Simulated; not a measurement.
# Zn3Te3ScRh3B, r2SCAN: a self-consistent calculation at fixed positions

Program: an electronic-structure code (development build), plane waves with its own PAW datasets. The cell is a stack of two films. It was generated, and needn't be a real material.

## Input

Lengths are in Å, energies in eV and positions fractional. Keys for the starting density, mixing and convergence are left out.

```yaml
crystal:
  lattice:
    - [4.257793, 0.020243, -0.022905]
    - [1.074493, -3.994104, 0.001656]
    - [-0.080322, -0.028386, 15.027917]
  atoms:
    - { symbol: Zn, position: [0.564461, 0.580361, 0.083459] }
    - { symbol: Zn, position: [0.928168, 0.910243, 0.321441] }
    - { symbol: Zn, position: [0.234801, 0.255233, 0.554951] }
    - { symbol: Te, position: [0.915875, 0.899022, 0.143581] }
    - { symbol: Te, position: [0.246251, 0.260032, 0.380804] }
    - { symbol: Te, position: [0.578851, 0.599567, 0.609891] }
    - { symbol: Sc, position: [0.181477, 0.951996, 0.916009] }
    - { symbol: Rh, position: [0.187773, 0.455896, 0.77765], spin: 1.0 }
    - { symbol: Rh, position: [0.703947, 0.420437, 0.918555], spin: 1.0 }
    - { symbol: Rh, position: [0.682447, 0.939996, 0.774374], spin: 1.0 }
    - { symbol: B, position: [0.695025, 0.429036, 0.775606] }
kpoints:
  mp_grid: { grid: [5, 5, 2], shift: [0.0, 0.0, 0.0] }
magnetization:
  spin_polarized: true
scf:
  occupations: { method: cold, width: 0.1408 }
hamiltonian:
  pseudopotentials: { kind: paw }
  xc: r2scan
basis:
  ecutwfc: 500
```

## Result

- Free energy: -52505.1790 eV per cell, -4773.1981 eV per atom (its zero depends on the PAW datasets)
- Energy extrapolated to zero smearing: -52505.1854 eV per cell
- Valence electrons: 149
- k-points at the start of the run: 26
- Spin: collinear
- Total spin moment of the cell: about 0.5 μB

Electrons near each atom are the smooth valence density's integral over a sphere (radii in Å: Zn 1.40, Te 1.40, Sc 1.40, Rh 1.40, B 1.15). The spheres may overlap, only waves up to 11 Å⁻¹ are summed, and the values aren't ionic charges. The spin moments are the program's own, from other spheres that don't overlap.

| Atom | Electrons | Spin moment, μB |
|---|---|---|
| Zn 1 | 11.26 | 0.00 |
| Zn 2 | 11.21 | 0.00 |
| Zn 3 | 11.23 | 0.00 |
| Te 4 | 14.20 | 0.00 |
| Te 5 | 14.23 | 0.00 |
| Te 6 | 14.14 | 0.01 |
| Sc 7 | 9.49 | -0.01 |
| Rh 8 | 16.42 | 0.27 |
| Rh 9 | 16.34 | 0.02 |
| Rh 10 | 16.50 | 0.22 |
| B 11 | 3.17 | -0.02 |

Long-wave Fourier components of the smooth valence density, as its integral over the cell times exp(-iG·r), in electrons:

| h k l | d, Å | Re | Im |
|---|---|---|---|
| 0 0 1 | 15.027 | 9.89 | 23.8 |
| 0 0 2 | 7.514 | -11.6 | 11.0 |
| 0 0 3 | 5.009 | -6.84 | -7.61 |
| 1 0 0 | 4.117 | -0.72 | 5.35 |
| 0 1 0 | 3.999 | -7.61 | -1.36 |
| 1 0 -1 | 3.982 | 3.10 | 41.9 |
| 1 0 1 | 3.959 | -1.09 | 4.47 |
| 0 1 1 | 3.868 | 3.51 | -4.89 |
| 0 1 -1 | 3.861 | -6.21 | 34.1 |
| 0 0 4 | 3.757 | -24.6 | -22.8 |
| 1 0 -2 | 3.628 | -23.3 | -20.7 |
| 1 0 2 | 3.593 | -1.13 | 5.88 |
| 0 1 2 | 3.536 | 6.95 | -3.01 |
| 0 1 -2 | 3.525 | -33.7 | -19.6 |

This state isn't known to be the ground state.
